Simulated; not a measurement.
# Hf6Si6Rh4, r2SCAN: a self-consistent calculation at fixed positions

Program: an electronic-structure code (development build), plane waves with its own PAW datasets. The cell is a known structure type with other elements put in, at an estimated volume. It was generated, and needn't be a real material.

## Input

Lengths are in Å, energies in eV and positions fractional. Keys for the starting density, mixing and convergence are left out.

```yaml
crystal:
  lattice:
    - [3.886699, 0.0, 0.0]
    - [1.94335, -5.002692, 0.0]
    - [0.0, 0.0, -13.192052]
  atoms:
    - { symbol: Hf, position: [0.1337, 0.7326, 0.75] }
    - { symbol: Hf, position: [0.8663, 0.2674, 0.25] }
    - { symbol: Si, position: [0.8342, 0.3316, 0.75] }
    - { symbol: Si, position: [0.1658, 0.6684, 0.25] }
    - { symbol: Si, position: [0.109, 0.782, 0.9612] }
    - { symbol: Si, position: [0.891, 0.218, 0.4612] }
    - { symbol: Si, position: [0.891, 0.218, 0.0388] }
    - { symbol: Si, position: [0.109, 0.782, 0.5388] }
    - { symbol: Rh, position: [0.7166, 0.5668, 0.9156] }
    - { symbol: Rh, position: [0.2834, 0.4332, 0.4156] }
    - { symbol: Rh, position: [0.2834, 0.4332, 0.0844] }
    - { symbol: Rh, position: [0.7166, 0.5668, 0.5844] }
    - { symbol: Hf, position: [0.4268, 0.1464, 0.8823] }
    - { symbol: Hf, position: [0.5732, 0.8536, 0.3823] }
    - { symbol: Hf, position: [0.5732, 0.8536, 0.1177] }
    - { symbol: Hf, position: [0.4268, 0.1464, 0.6177] }
kpoints:
  mp_grid: { grid: [5, 4, 2], shift: [0.5, 0.0, 0.5] }
magnetization:
  spin_polarized: false
scf:
  occupations: { method: fermi_dirac }
  lower_state_search: "off"
hamiltonian:
  pseudopotentials: { kind: paw }
  xc: r2scan
basis:
  ecutwfc: 500
```

## Result

- Free energy: -123910.1529 eV per cell, -7744.3846 eV per atom (its zero depends on the PAW datasets)
- Energy extrapolated to zero smearing: -123909.9888 eV per cell
- Valence electrons: 248
- k-points at the start of the run: 11
- Spin: not polarised

Electrons near each atom are the smooth valence density's integral over a sphere (radii in Å: Hf 1.40, Si 1.40, Rh 1.40). The spheres may overlap, only waves up to 11 Å⁻¹ are summed, and the values aren't ionic charges.

| Atom | Electrons |
|---|---|
| Hf 1 | 23.92 |
| Hf 2 | 23.92 |
| Si 3 | 3.74 |
| Si 4 | 3.74 |
| Si 5 | 4.13 |
| Si 6 | 4.13 |
| Si 7 | 4.13 |
| Si 8 | 4.13 |
| Rh 9 | 16.79 |
| Rh 10 | 16.79 |
| Rh 11 | 16.79 |
| Rh 12 | 16.79 |
| Hf 13 | 23.98 |
| Hf 14 | 23.98 |
| Hf 15 | 23.98 |
| Hf 16 | 23.98 |

Long-wave Fourier components of the smooth valence density, as its integral over the cell times exp(-iG·r), in electrons:

| h k l | d, Å | Re | Im |
|---|---|---|---|
| 0 0 2 | 6.596 | -3.87 | 0.00 |
| 0 1 0 | 5.003 | -3.84 | 0.00 |
| 0 1 1 | 4.678 | -6.19 | 0.00 |
| 0 1 -1 | 4.678 | 6.19 | 0.00 |
| 0 1 2 | 3.986 | -10.9 | 0.00 |
| 0 1 -2 | 3.986 | -10.9 | 0.00 |
| 1 0 0 | 3.623 | -47.0 | 0.00 |
| 1 1 0 | 3.623 | -47.0 | 0.00 |
| 1 1 1 | 3.494 | -25.5 | 0.00 |
| 1 1 -1 | 3.494 | 25.5 | 0.00 |
| 1 0 1 | 3.494 | 25.5 | 0.00 |
| 1 0 -1 | 3.494 | -25.5 | 0.00 |
| 0 1 3 | 3.303 | 58.3 | 0.00 |
| 0 1 -3 | 3.303 | -58.3 | 0.00 |

This state isn't known to be the ground state.
